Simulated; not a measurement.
# Pt3Mg3Cl3, PBE0: a self-consistent calculation at fixed positions

Program: an electronic-structure code (development build), plane waves with its own PAW datasets. The cell is a known structure type with other elements put in, then strained and with its atoms displaced. It was generated, and needn't be a real material.

## Input

Lengths are in Å, energies in eV and positions fractional. Keys for the starting density, mixing and convergence are left out.

```yaml
crystal:
  lattice:
    - [6.994822, 0.003657, 0.026935]
    - [-3.494244, 6.021362, -0.142838]
    - [0.014803, -0.082097, 3.967378]
  atoms:
    - { symbol: Pt, position: [0.321707, 0.6731, 0.527415] }
    - { symbol: Pt, position: [0.676654, 0.338164, 0.476581] }
    - { symbol: Mg, position: [0.243184, 0.98549, 0.515282] }
    - { symbol: Mg, position: [0.785341, 0.781518, 0.48636] }
    - { symbol: Mg, position: [0.000277, 0.237158, 0.501556] }
    - { symbol: Pt, position: [0.007786, 0.979348, 0.041434] }
    - { symbol: Cl, position: [0.580697, 0.993622, 0.998888] }
    - { symbol: Cl, position: [0.428114, 0.416926, 0.980509] }
    - { symbol: Cl, position: [0.99879, 0.567806, 0.98866] }
kpoints:
  mp_grid: { grid: [2, 2, 3], shift: [0, 0, 0] }
magnetization:
  spin_polarized: false
scf:
  occupations: { method: fermi_dirac }
hamiltonian:
  pseudopotentials: { kind: paw }
  xc: pbe0
basis:
  ecutwfc: 420
```

## Result

The hybrid ran on the mesh above. Its free energy and density were then corrected to a 3×3×5 mesh, by adding the change that a PBE run showed between the two meshes.

- Free energy: -46581.3919 eV per cell, -5175.7102 eV per atom (its zero depends on the PAW datasets)
- Valence electrons: 105
- k-points at the start of the run: 8
- Spin: not polarised

Electrons near each atom are the smooth valence density's integral over a sphere (radii in Å: Pt 1.40, Mg 1.40, Cl 1.28). The spheres may overlap, only waves up to 11 Å⁻¹ are summed, and the values aren't ionic charges.

| Atom | Electrons |
|---|---|
| Pt 1 | 16.88 |
| Pt 2 | 16.85 |
| Mg 3 | 9.18 |
| Mg 4 | 9.20 |
| Mg 5 | 9.02 |
| Pt 6 | 17.23 |
| Cl 7 | 6.15 |
| Cl 8 | 6.14 |
| Cl 9 | 6.16 |

Long-wave Fourier components of the smooth valence density, as its integral over the cell times exp(-iG·r), in electrons:

| h k l | d, Å | Re | Im |
|---|---|---|---|
| 1 0 0 | 6.051 | 8.53 | -0.75 |
| 1 -1 0 | 6.045 | 2.50 | -3.60 |
| 0 1 0 | 6.019 | 6.75 | 3.00 |
| 0 0 1 | 3.965 | -23.0 | -2.16 |
| 2 -1 0 | 3.497 | 26.0 | 6.23 |
| 1 1 0 | 3.483 | 26.7 | -4.60 |
| 1 -2 0 | 3.479 | 25.0 | -7.73 |
| 0 1 -1 | 3.377 | 13.0 | 3.69 |
| 1 -1 1 | 3.358 | 11.2 | -5.03 |
| 1 0 -1 | 3.339 | 4.70 | 3.42 |
| 1 0 1 | 3.294 | 14.1 | -3.58 |
| 1 -1 -1 | 3.274 | 16.7 | 2.73 |
| 0 1 1 | 3.249 | 8.33 | -2.78 |
| 2 0 0 | 3.026 | -1.30 | 1.09 |

This state isn't known to be the ground state.
